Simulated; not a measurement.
# Ge2S8Sr2Li4Se, PBE: a self-consistent calculation at fixed positions

Program: an electronic-structure code (development build), plane waves with its own PAW datasets. The cell is a crystal's, with a point defect. It was generated, and needn't be a real material.

## Input

Lengths are in Å, energies in eV and positions fractional. Keys for the starting density, mixing and convergence are left out.

```yaml
crystal:
  lattice:
    - [-6.423941, -0.084173, 7.771398]
    - [3.274754, -3.283884, 3.974211]
    - [3.319968, 3.290138, 3.941329]
  atoms:
    - { symbol: Ge, position: [0.246514, 0.248862, 0.244511] }
    - { symbol: Ge, position: [0.749061, 0.753547, 0.754423] }
    - { symbol: S, position: [0.064186, 0.467679, 0.077562] }
    - { symbol: S, position: [0.562604, 0.96909, 0.556934] }
    - { symbol: S, position: [0.432575, 0.42003, 0.034906] }
    - { symbol: S, position: [0.934214, 0.933622, 0.531436] }
    - { symbol: S, position: [0.263649, 0.88071, 0.254976] }
    - { symbol: S, position: [0.763661, 0.370117, 0.770515] }
    - { symbol: S, position: [0.234158, 0.24922, 0.620633] }
    - { symbol: S, position: [0.733351, 0.725046, 0.12721] }
    - { symbol: Sr, position: [0.998178, 0.993888, 0.004759] }
    - { symbol: Sr, position: [0.501794, 0.501965, 0.493433] }
    - { symbol: Li, position: [0.119302, 0.614866, 0.635123] }
    - { symbol: Li, position: [0.627502, 0.121056, 0.121725] }
    - { symbol: Li, position: [0.376536, 0.863374, 0.885419] }
    - { symbol: Li, position: [0.873192, 0.37395, 0.376472] }
    - { symbol: Se, position: [0.71644, 0.149729, 0.501815] }
kpoints:
  mp_grid: { grid: [2, 3, 3], shift: [0.0, 0.5, 0.5] }
magnetization:
  spin_polarized: false
scf:
  occupations: { method: fermi_dirac }
  lower_state_search: "off"
hamiltonian:
  pseudopotentials: { kind: paw }
  xc: pbe
basis:
  ecutwfc: 420
```

## Result

- Free energy: -29195.2230 eV per cell, -1717.3661 eV per atom (its zero depends on the PAW datasets)
- Energy extrapolated to zero smearing: -29195.1861 eV per cell
- Valence electrons: 124
- k-points at the start of the run: 10
- Spin: not polarised

Electrons near each atom are the smooth valence density's integral over a sphere (radii in Å: Ge 1.40, S 1.32, Sr 1.40, Li 1.40, Se 1.40). The spheres may overlap, only waves up to 11 Å⁻¹ are summed, and the values aren't ionic charges.

| Atom | Electrons |
|---|---|
| Ge 1 | 13.36 |
| Ge 2 | 13.55 |
| S 3 | 5.43 |
| S 4 | 5.84 |
| S 5 | 5.39 |
| S 6 | 5.52 |
| S 7 | 5.41 |
| S 8 | 5.42 |
| S 9 | 5.36 |
| S 10 | 5.43 |
| Sr 11 | 7.98 |
| Sr 12 | 8.07 |
| Li 13 | 2.87 |
| Li 14 | 2.96 |
| Li 15 | 2.80 |
| Li 16 | 3.32 |
| Se 17 | 15.97 |

Long-wave Fourier components of the smooth valence density, as its integral over the cell times exp(-iG·r), in electrons:

| h k l | d, Å | Re | Im |
|---|---|---|---|
| 1 0 0 | 9.909 | -2.92 | 15.2 |
| 0 0 1 | 5.524 | -13.0 | -1.24 |
| 0 1 0 | 5.503 | 8.00 | -11.7 |
| 1 1 0 | 5.063 | -6.42 | 10.4 |
| 0 1 1 | 5.063 | -23.1 | 11.3 |
| 1 0 1 | 5.013 | -12.8 | -13.6 |
| 2 0 0 | 4.954 | -27.3 | -6.28 |
| 1 1 1 | 4.889 | -10.7 | -9.88 |
| 1 0 -1 | 4.657 | 34.1 | -12.6 |
| 1 -1 0 | 4.593 | 18.8 | 5.02 |
| 1 -1 -1 | 4.205 | 12.6 | -5.67 |
| 2 1 1 | 3.921 | 21.1 | -6.30 |
| 2 1 0 | 3.911 | -11.0 | 7.39 |
| 2 0 1 | 3.857 | 9.73 | 4.92 |

This state isn't known to be the ground state.
